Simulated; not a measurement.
# Ho4Te4Se4Ge2, r2SCAN: a self-consistent calculation at fixed positions

Program: an electronic-structure code (development build), plane waves with its own PAW datasets. The cell is a known structure type with other elements put in, at an estimated volume. It was generated, and needn't be a real material.

## Input

Lengths are in Å, energies in eV and positions fractional. Keys for the starting density, mixing and convergence are left out.

```yaml
crystal:
  lattice:
    - [6.989069, 0.0, 0.0]
    - [0.0, 6.86468, 0.0]
    - [-2.802778, 0.0, 8.409288]
  atoms:
    - { symbol: Ho, position: [0.24439, 0.25, 0.06045] }
    - { symbol: Ho, position: [0.75561, 0.75, 0.93955] }
    - { symbol: Te, position: [0.62101, 0.25, 0.41838] }
    - { symbol: Te, position: [0.37899, 0.75, 0.58162] }
    - { symbol: Se, position: [0.00214, 0.49511, 0.23956] }
    - { symbol: Se, position: [0.99786, 0.99511, 0.76044] }
    - { symbol: Se, position: [0.99786, 0.50489, 0.76044] }
    - { symbol: Se, position: [0.00214, 0.00489, 0.23956] }
    - { symbol: Ge, position: [0.7862, 0.25, 0.70409] }
    - { symbol: Ge, position: [0.2138, 0.75, 0.29591] }
    - { symbol: Ho, position: [0.21461, 0.25, 0.55179] }
    - { symbol: Ho, position: [0.78539, 0.75, 0.44821] }
    - { symbol: Te, position: [0.59793, 0.25, 0.88679] }
    - { symbol: Te, position: [0.40207, 0.75, 0.11321] }
kpoints:
  mp_grid: { grid: [3, 3, 2], shift: [0.0, 0.5, 0.0] }
magnetization:
  spin_polarized: false
scf:
  occupations: { method: fermi_dirac }
hamiltonian:
  pseudopotentials: { kind: paw }
  xc: r2scan
basis:
  ecutwfc: 500
```

## Result

- Free energy: -103824.2547 eV per cell, -7416.0182 eV per atom (its zero depends on the PAW datasets)
- Energy extrapolated to zero smearing: -103823.4061 eV per cell
- Valence electrons: 240
- k-points at the start of the run: 10 (the crystal's symmetry wasn't imposed)
- Spin: not polarised

Electrons near each atom are the smooth valence density's integral over a sphere (radii in Å: Ho 1.40, Te 1.40, Se 1.40, Ge 1.40). The spheres may overlap, only waves up to 11 Å⁻¹ are summed, and the values aren't ionic charges.

| Atom | Electrons |
|---|---|
| Ho 1 | 18.81 |
| Ho 2 | 18.81 |
| Te 3 | 14.24 |
| Te 4 | 14.24 |
| Se 5 | 15.22 |
| Se 6 | 15.22 |
| Se 7 | 15.22 |
| Se 8 | 15.22 |
| Ge 9 | 13.56 |
| Ge 10 | 13.56 |
| Ho 11 | 18.82 |
| Ho 12 | 18.82 |
| Te 13 | 14.29 |
| Te 14 | 14.29 |

Long-wave Fourier components of the smooth valence density, as its integral over the cell times exp(-iG·r), in electrons:

| h k l | d, Å | Re | Im |
|---|---|---|---|
| 0 0 1 | 8.409 | -7.62 | 0.00 |
| 1 0 0 | 6.630 | 30.3 | 0.00 |
| 1 0 -1 | 6.257 | 23.5 | 0.00 |
| 0 1 1 | 5.318 | 24.0 | 0.00 |
| 0 1 -1 | 5.318 | -24.0 | 0.00 |
| 1 1 0 | 4.769 | -12.3 | 0.00 |
| 1 -1 0 | 4.769 | 12.3 | 0.00 |
| 1 1 -1 | 4.624 | -11.4 | 0.00 |
| 1 -1 -1 | 4.624 | 11.4 | 0.00 |
| 1 0 1 | 4.553 | -28.6 | 0.00 |
| 0 0 2 | 4.205 | -5.13 | 0.00 |
| 1 0 -2 | 4.202 | -3.76 | 0.00 |
| 1 1 1 | 3.795 | -8.90 | 0.00 |
| 1 -1 1 | 3.795 | 8.90 | 0.00 |

This state isn't known to be the ground state.
